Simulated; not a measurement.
# Tl4Pd2Sr2, r2SCAN: a self-consistent calculation at fixed positions

Program: an electronic-structure code (development build), plane waves with its own PAW datasets. The cell matches entry 4313943 of the Crystallography Open Database, at 0.988 times its volume per atom.

## Input

Lengths are in Å, energies in eV and positions fractional. Keys for the starting density, mixing and convergence are left out.

```yaml
crystal:
  lattice:
    - [2.23891391, 5.48175364, 0.0]
    - [2.23891391, -5.48175364, 0.0]
    - [0.0, 0.0, -8.11506698]
  atoms:
    - { symbol: Tl, position: [0.14675, 0.85325, 0.44842] }
    - { symbol: Tl, position: [0.85325, 0.14675, 0.94842] }
    - { symbol: Tl, position: [0.85325, 0.14675, 0.55158] }
    - { symbol: Tl, position: [0.14675, 0.85325, 0.05158] }
    - { symbol: Pd, position: [0.28169, 0.71831, 0.75] }
    - { symbol: Pd, position: [0.71831, 0.28169, 0.25] }
    - { symbol: Sr, position: [0.43484, 0.56516, 0.25] }
    - { symbol: Sr, position: [0.56516, 0.43484, 0.75] }
kpoints:
  mp_grid: { grid: [4, 4, 3], shift: [0.0, 0.0, 0.5] }
magnetization:
  spin_polarized: false
scf:
  occupations: { method: fermi_dirac, width: 0.0189 }
  lower_state_search: "off"
hamiltonian:
  pseudopotentials: { kind: paw }
  xc: r2scan
basis:
  ecutwfc: 500
```

## Result

- Free energy: -66919.9924 eV per cell, -8364.9991 eV per atom (its zero depends on the PAW datasets)
- Energy extrapolated to zero smearing: -66919.9873 eV per cell
- Valence electrons: 108
- k-points at the start of the run: 14
- Spin: not polarised

Electrons near each atom are the smooth valence density's integral over a sphere (radii in Å: Tl 1.40, Pd 1.40, Sr 1.40). The spheres may overlap, only waves up to 11 Å⁻¹ are summed, and the values aren't ionic charges.

| Atom | Electrons |
|---|---|
| Tl 1 | 11.39 |
| Tl 2 | 11.39 |
| Tl 3 | 11.39 |
| Tl 4 | 11.39 |
| Pd 5 | 17.35 |
| Pd 6 | 17.35 |
| Sr 7 | 8.03 |
| Sr 8 | 8.03 |

Long-wave Fourier components of the smooth valence density, as its integral over the cell times exp(-iG·r), in electrons:

| h k l | d, Å | Re | Im |
|---|---|---|---|
| 1 -1 0 | 5.482 | -30.2 | 0.00 |
| 1 -1 1 | 4.543 | -13.6 | 0.00 |
| 1 -1 -1 | 4.543 | 13.6 | 0.00 |
| 0 1 0 | 4.145 | 5.03 | 0.00 |
| 1 0 0 | 4.145 | 5.03 | 0.00 |
| 0 0 2 | 4.058 | -11.9 | 0.00 |
| 0 1 1 | 3.692 | -13.4 | 0.00 |
| 0 1 -1 | 3.692 | 13.4 | 0.00 |
| 1 0 1 | 3.692 | 13.4 | 0.00 |
| 1 0 -1 | 3.692 | -13.4 | 0.00 |
| 1 -1 2 | 3.261 | 9.63 | 0.00 |
| 1 -1 -2 | 3.261 | 9.63 | 0.00 |
| 0 1 2 | 2.900 | 25.5 | 0.00 |
| 0 1 -2 | 2.900 | 25.5 | 0.00 |

This state isn't known to be the ground state.
